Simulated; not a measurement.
# ILi2O4H8, r2SCAN: a self-consistent calculation at fixed positions

Program: an electronic-structure code (development build), plane waves with its own PAW datasets. The cell is a crystal's, with a point defect. It was generated, and needn't be a real material.

## Input

Lengths are in Å, energies in eV and positions fractional. Keys for the starting density, mixing and convergence are left out.

```yaml
crystal:
  lattice:
    - [5.683788, 0.061065, -0.028138]
    - [2.854248, 6.280719, -0.077859]
    - [1.174216, 3.015715, 6.429799]
  atoms:
    - { symbol: I, position: [0.251874, 0.130137, 0.228059] }
    - { symbol: Li, position: [0.292639, 0.408316, 0.481401] }
    - { symbol: Li, position: [0.69635, 0.594187, 0.521037] }
    - { symbol: O, position: [0.977256, 0.706316, 0.307943] }
    - { symbol: O, position: [0.016507, 0.292828, 0.690135] }
    - { symbol: O, position: [0.603448, 0.488829, 0.307045] }
    - { symbol: O, position: [0.393582, 0.522045, 0.689319] }
    - { symbol: H, position: [0.979908, 0.710651, 0.167976] }
    - { symbol: H, position: [0.021075, 0.285926, 0.833549] }
    - { symbol: H, position: [0.070034, 0.817166, 0.288161] }
    - { symbol: H, position: [0.921876, 0.189542, 0.713628] }
    - { symbol: H, position: [0.5674, 0.623629, 0.172326] }
    - { symbol: H, position: [0.435111, 0.367587, 0.830495] }
    - { symbol: H, position: [0.724804, 0.362062, 0.265084] }
    - { symbol: H, position: [0.274649, 0.635845, 0.735558] }
kpoints:
  mp_grid: { grid: [4, 3, 3], shift: [0.0, 0.0, 0.5] }
magnetization:
  spin_polarized: false
scf:
  occupations: { method: fermi_dirac }
  lower_state_search: "off"
hamiltonian:
  pseudopotentials: { kind: paw }
  xc: r2scan
total_charge: -2
basis:
  ecutwfc: 500
```

## Result

- Free energy: -10337.8927 eV per cell, -689.1928 eV per atom (its zero depends on the PAW datasets)
- Energy extrapolated to zero smearing: -10337.8536 eV per cell
- Valence electrons: 57
- k-points at the start of the run: 19
- Spin: not polarised

Electrons near each atom are the smooth valence density's integral over a sphere (radii in Å: I 1.40, Li 1.40, O 0.95, H 0.66). The spheres may overlap, only waves up to 11 Å⁻¹ are summed, and the values aren't ionic charges.

| Atom | Electrons |
|---|---|
| I 1 | 15.20 |
| Li 2 | 2.89 |
| Li 3 | 2.93 |
| O 4 | 5.96 |
| O 5 | 5.98 |
| O 6 | 6.02 |
| O 7 | 5.99 |
| H 8 | 0.99 |
| H 9 | 0.93 |
| H 10 | 0.86 |
| H 11 | 0.95 |
| H 12 | 1.02 |
| H 13 | 0.83 |
| H 14 | 0.99 |
| H 15 | 1.12 |

Long-wave Fourier components of the smooth valence density, as its integral over the cell times exp(-iG·r), in electrons:

| h k l | d, Å | Re | Im |
|---|---|---|---|
| 0 0 1 | 6.466 | -9.90 | -14.6 |
| 0 1 0 | 5.690 | -9.91 | -10.1 |
| 0 1 1 | 5.562 | 10.2 | -11.0 |
| 1 0 0 | 5.147 | 1.88 | -13.7 |
| 1 1 0 | 4.907 | -4.04 | -9.52 |
| 1 1 1 | 4.734 | -6.75 | 9.12 |
| 1 0 -1 | 4.083 | 4.94 | -1.81 |
| 1 0 1 | 3.974 | -4.37 | -1.38 |
| 0 1 -1 | 3.597 | 7.37 | 6.52 |
| 0 1 2 | 3.501 | -6.98 | 5.89 |
| 1 1 -1 | 3.405 | 1.43 | -9.38 |
| 1 2 1 | 3.377 | 1.25 | 10.7 |
| 1 -1 -1 | 3.236 | 21.0 | 6.75 |
| 1 1 2 | 3.235 | -3.76 | 9.04 |

This state isn't known to be the ground state.
